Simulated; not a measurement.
# BF2, r2SCAN: a self-consistent calculation at fixed positions

Program: an electronic-structure code (development build), plane waves with its own PAW datasets. The system is an isolated atom, molecule or cluster in a periodic box.

## Input

Lengths are in Å, energies in eV and positions fractional. Keys for the starting density, mixing and convergence are left out.

```yaml
crystal:
  lattice:
    - [11.826385, 0.0, 0.0]
    - [0.0, 11.826385, 0.0]
    - [0.0, 0.0, 11.826385]
  atoms:
    - { symbol: B, position: [0.5, 0.5, 0.5], spin: 1.0 }
    - { symbol: F, position: [0.5, 0.5, 0.608429255], spin: 0.0 }
    - { symbol: F, position: [0.5, 0.5, 0.391570745], spin: 0.0 }
kpoints:
  mp_grid: { grid: [1, 1, 1], shift: [0.0, 0.0, 0.0] }
magnetization:
  spin_polarized: true
scf:
  occupations: { method: gaussian, width: 0.125 }
hamiltonian:
  pseudopotentials: { kind: paw }
  xc: r2scan
basis:
  ecutwfc: 500
```

## Result

- Free energy: -1773.3038 eV per cell, -591.1013 eV per atom (its zero depends on the PAW datasets)
- Energy extrapolated to zero smearing: -1773.3038 eV per cell
- Valence electrons: 17
- k-points at the start of the run: 1
- Spin: collinear
- Total spin moment of the cell: about 1.0 μB

Electrons near each atom are the smooth valence density's integral over a sphere (radii in Å: B 1.15, F 0.96). The spheres may overlap, only waves up to 11 Å⁻¹ are summed, and the values aren't ionic charges. The spin moments are the program's own, from other spheres that don't overlap.

| Atom | Electrons | Spin moment, μB |
|---|---|---|
| B 1 | 5.22 | 0.05 |
| F 2 | 6.83 | 0.05 |
| F 3 | 6.83 | 0.05 |

Long-wave Fourier components of the smooth valence density, as its integral over the cell times exp(-iG·r), in electrons:

| h k l | d, Å | Re | Im |
|---|---|---|---|
| 0 0 1 | 11.826 | -13.4 | 0.00 |
| 0 1 0 | 11.826 | -16.5 | 0.00 |
| 1 0 0 | 11.826 | -16.5 | 0.00 |
| 0 1 1 | 8.363 | 13.0 | 0.00 |
| 0 1 -1 | 8.363 | 13.0 | 0.00 |
| 1 0 1 | 8.363 | 13.0 | 0.00 |
| 1 0 -1 | 8.363 | 13.0 | 0.00 |
| 1 1 0 | 8.363 | 16.1 | 0.00 |
| 1 -1 0 | 8.363 | 16.1 | 0.00 |
| 1 1 1 | 6.828 | -12.7 | 0.00 |
| 1 1 -1 | 6.828 | -12.7 | 0.00 |
| 1 -1 1 | 6.828 | -12.7 | 0.00 |
| 1 -1 -1 | 6.828 | -12.7 | 0.00 |
| 0 0 2 | 5.913 | 4.85 | 0.00 |

This state isn't known to be the ground state.
